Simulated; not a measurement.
# As8Pt4Cl4, r2SCAN: a self-consistent calculation at fixed positions

Program: an electronic-structure code (development build), plane waves with its own PAW datasets. The cell is a known structure type with other elements put in, at an estimated volume. It was generated, and needn't be a real material.

## Input

Lengths are in Å, energies in eV and positions fractional. Keys for the starting density, mixing and convergence are left out.

```yaml
crystal:
  lattice:
    - [0.0, 5.925581, 0.0]
    - [2.097495, -2.96279, 5.577453]
    - [7.67671, 0.0, -5.577453]
  atoms:
    - { symbol: As, position: [0.5, 0.5, 0.5] }
    - { symbol: As, position: [0.0, 0.5, 0.0] }
    - { symbol: As, position: [0.594, 0.0, 0.75] }
    - { symbol: As, position: [0.406, 0.0, 0.25] }
    - { symbol: Pt, position: [0.738, 0.164, 0.964] }
    - { symbol: Pt, position: [0.574, 0.836, 0.536] }
    - { symbol: Pt, position: [0.262, 0.836, 0.036] }
    - { symbol: Pt, position: [0.426, 0.164, 0.464] }
    - { symbol: Cl, position: [0.47, 0.376, 0.146] }
    - { symbol: Cl, position: [0.094, 0.624, 0.354] }
    - { symbol: Cl, position: [0.53, 0.624, 0.854] }
    - { symbol: Cl, position: [0.906, 0.376, 0.646] }
    - { symbol: As, position: [0.244, 0.094, 0.894] }
    - { symbol: As, position: [0.15, 0.906, 0.606] }
    - { symbol: As, position: [0.756, 0.906, 0.106] }
    - { symbol: As, position: [0.85, 0.094, 0.394] }
kpoints:
  mp_grid: { grid: [4, 3, 2], shift: [0.5, 0.0, 0.5] }
magnetization:
  spin_polarized: false
scf:
  occupations: { method: gaussian, width: 0.0333 }
  lower_state_search: "off"
hamiltonian:
  pseudopotentials: { kind: paw }
  xc: r2scan
basis:
  ecutwfc: 500
```

## Result

- Free energy: -93386.2022 eV per cell, -5836.6376 eV per atom (its zero depends on the PAW datasets)
- Energy extrapolated to zero smearing: -93386.1979 eV per cell
- Valence electrons: 220
- k-points at the start of the run: 12
- Spin: not polarised

Electrons near each atom are the smooth valence density's integral over a sphere (radii in Å: As 1.40, Pt 1.40, Cl 1.28). The spheres may overlap, only waves up to 11 Å⁻¹ are summed, and the values aren't ionic charges.

| Atom | Electrons |
|---|---|
| As 1 | 15.36 |
| As 2 | 15.37 |
| As 3 | 15.40 |
| As 4 | 15.40 |
| Pt 5 | 17.91 |
| Pt 6 | 17.91 |
| Pt 7 | 17.91 |
| Pt 8 | 17.91 |
| Cl 9 | 6.22 |
| Cl 10 | 6.22 |
| Cl 11 | 6.22 |
| Cl 12 | 6.22 |
| As 13 | 13.95 |
| As 14 | 13.95 |
| As 15 | 13.95 |
| As 16 | 13.95 |

Long-wave Fourier components of the smooth valence density, as its integral over the cell times exp(-iG·r), in electrons:

| h k l | d, Å | Re | Im |
|---|---|---|---|
| 0 1 0 | 5.745 | 58.8 | 0.00 |
| 1 0 0 | 5.266 | -36.0 | 0.00 |
| 1 -1 0 | 5.266 | -36.0 | 0.00 |
| 1 -1 1 | 4.825 | -27.4 | 0.00 |
| 1 0 -1 | 4.825 | 27.4 | 0.00 |
| 0 0 2 | 4.574 | 57.3 | 0.00 |
| 1 0 1 | 4.342 | 23.3 | 0.00 |
| 1 -1 -1 | 4.342 | -23.3 | 0.00 |
| 0 1 -2 | 4.156 | -41.9 | 0.00 |
| 1 -1 2 | 3.682 | -0.99 | 0.00 |
| 1 0 -2 | 3.682 | -0.97 | 0.00 |
| 1 1 -1 | 3.271 | -18.4 | 0.00 |
| 1 -2 1 | 3.271 | 18.3 | 0.00 |
| 1 0 2 | 3.263 | 1.59 | 0.00 |

This state isn't known to be the ground state.
